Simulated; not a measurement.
# SBeO4, Hartree-Fock: a self-consistent calculation at fixed positions

Program: an electronic-structure code (development build), plane waves with its own PAW datasets. The cell is strained, with displaced atoms. It was generated, and needn't be a real material.

## Input

Lengths are in Å, energies in eV and positions fractional. Keys for the starting density, mixing and convergence are left out.

```yaml
crystal:
  lattice:
    - [0.114472, 4.61882, -0.003066]
    - [4.494334, 0.114472, 0.040052]
    - [2.273628, 2.369002, -3.440252]
  atoms:
    - { symbol: S, position: [0.026234, 0.998008, 0.963587] }
    - { symbol: Be, position: [0.730009, 0.238804, 0.534555] }
    - { symbol: O, position: [0.399876, 0.989083, 0.778361] }
    - { symbol: O, position: [0.969564, 0.115721, 0.268788] }
    - { symbol: O, position: [0.875393, 0.261218, 0.734415] }
    - { symbol: O, position: [0.729082, 0.602023, 0.297478] }
kpoints:
  mp_grid: { grid: [3, 3, 3], shift: [0, 0, 0] }
magnetization:
  spin_polarized: false
scf:
  occupations: { method: fermi_dirac, width: 0.0876 }
hamiltonian:
  pseudopotentials: { kind: paw }
  xc: hf
basis:
  ecutwfc: 420
```

## Result

The hybrid ran on the mesh above. Its free energy and density were then corrected to a 5×5×5 mesh, by adding the change that a PBE run showed between the two meshes.

- Free energy: -3213.0011 eV per cell, -535.5002 eV per atom (its zero depends on the PAW datasets)
- Valence electrons: 32
- k-points at the start of the run: 14
- Spin: not polarised

Electrons near each atom are the smooth valence density's integral over a sphere (radii in Å: S 1.32, Be 1.31, O 0.95). The spheres may overlap, only waves up to 11 Å⁻¹ are summed, and the values aren't ionic charges.

| Atom | Electrons |
|---|---|
| S 1 | 7.76 |
| Be 2 | 7.16 |
| O 3 | 6.11 |
| O 4 | 5.92 |
| O 5 | 5.97 |
| O 6 | 5.88 |

Long-wave Fourier components of the smooth valence density, as the integral over the cell of the density times exp(-iG·r), in electrons:

| h k l | d, Å | Re | Im |
|---|---|---|---|
| 1 0 1 | 3.842 | 6.52 | -7.92 |
| 1 0 0 | 3.835 | 6.64 | 6.95 |
| 0 1 0 | 3.797 | 7.34 | -5.77 |
| 0 1 1 | 3.736 | 8.67 | 6.06 |
| 0 0 1 | 3.458 | 0.27 | 0.66 |
| 1 1 1 | 3.302 | 1.21 | -0.90 |
| 1 -1 0 | 3.140 | 0.29 | 0.60 |
| 1 1 0 | 2.402 | 2.41 | -10.8 |
| 1 1 2 | 2.374 | 2.57 | 8.29 |
| 1 -1 1 | 2.341 | -0.01 | -10.8 |
| 1 -1 -1 | 2.309 | 0.05 | 9.90 |
| 2 0 1 | 2.307 | -4.51 | 1.42 |
| 0 2 1 | 2.245 | -5.71 | 0.30 |
| 0 1 -1 | 2.066 | -0.94 | -3.16 |

This state isn't known to be the ground state.
